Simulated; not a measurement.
# Re2Mg4, ωPBEh: a self-consistent calculation at fixed positions

Program: an electronic-structure code (development build), plane waves with its own PAW datasets. The cell is a known structure type with other elements put in, at an estimated volume. It was generated, and needn't be a real material.

## Input

Lengths are in Å, energies in eV and positions fractional. Keys for the starting density, mixing and convergence are left out.

```yaml
crystal:
  lattice:
    - [0.0, 3.954332, 3.954332]
    - [3.954332, 0.0, 3.954332]
    - [3.954332, 3.954332, 0.0]
  atoms:
    - { symbol: Re, position: [0.0, 0.0, 0.0] }
    - { symbol: Re, position: [0.25, 0.25, 0.25] }
    - { symbol: Mg, position: [0.625, 0.625, 0.625] }
    - { symbol: Mg, position: [0.125, 0.625, 0.625] }
    - { symbol: Mg, position: [0.625, 0.625, 0.125] }
    - { symbol: Mg, position: [0.625, 0.125, 0.625] }
kpoints:
  mp_grid: { grid: [2, 2, 2], shift: [0, 0, 0] }
magnetization:
  spin_polarized: false
scf:
  occupations: { method: cold, width: 0.0415 }
hamiltonian:
  pseudopotentials: { kind: paw }
  xc: wpbeh
basis:
  ecutwfc: 420
```

## Result

The hybrid ran on the mesh above. Its free energy and density were then corrected to a 4×4×4 mesh, by adding the change that a PBE run showed between the two meshes.

- Free energy: -29408.8175 eV per cell, -4901.4696 eV per atom (its zero depends on the PAW datasets)
- Valence electrons: 70
- k-points at the start of the run: 3
- Spin: not polarised

Electrons near each atom are the smooth valence density's integral over a sphere (radii in Å: Re 1.40, Mg 1.40). The spheres may overlap, only waves up to 11 Å⁻¹ are summed, and the values aren't ionic charges.

| Atom | Electrons |
|---|---|
| Re 1 | 12.99 |
| Re 2 | 12.99 |
| Mg 3 | 9.03 |
| Mg 4 | 9.03 |
| Mg 5 | 9.03 |
| Mg 6 | 9.03 |

Long-wave Fourier components of the smooth valence density, as its integral over the cell times exp(-iG·r), in electrons:

| h k l | d, Å | Re | Im |
|---|---|---|---|
| 0 0 1 | 4.566 | -0.44 | 0.44 |
| 0 1 0 | 4.566 | -0.44 | 0.44 |
| 1 0 0 | 4.566 | -0.44 | 0.44 |
| 1 1 1 | 4.566 | -0.44 | -0.44 |
| 1 -1 0 | 2.796 | 14.9 | 0.00 |
| 0 1 -1 | 2.796 | 14.9 | 0.00 |
| 1 0 -1 | 2.796 | 14.9 | 0.00 |
| 1 2 1 | 2.796 | 14.9 | 0.00 |
| 2 1 1 | 2.796 | 14.9 | 0.00 |
| 1 1 2 | 2.796 | 14.9 | 0.00 |
| 0 2 1 | 2.385 | 14.9 | 14.9 |
| 2 0 1 | 2.385 | 14.9 | 14.9 |
| 1 1 -1 | 2.385 | 14.9 | -14.9 |
| 1 2 0 | 2.385 | 14.9 | 14.9 |

This state isn't known to be the ground state.
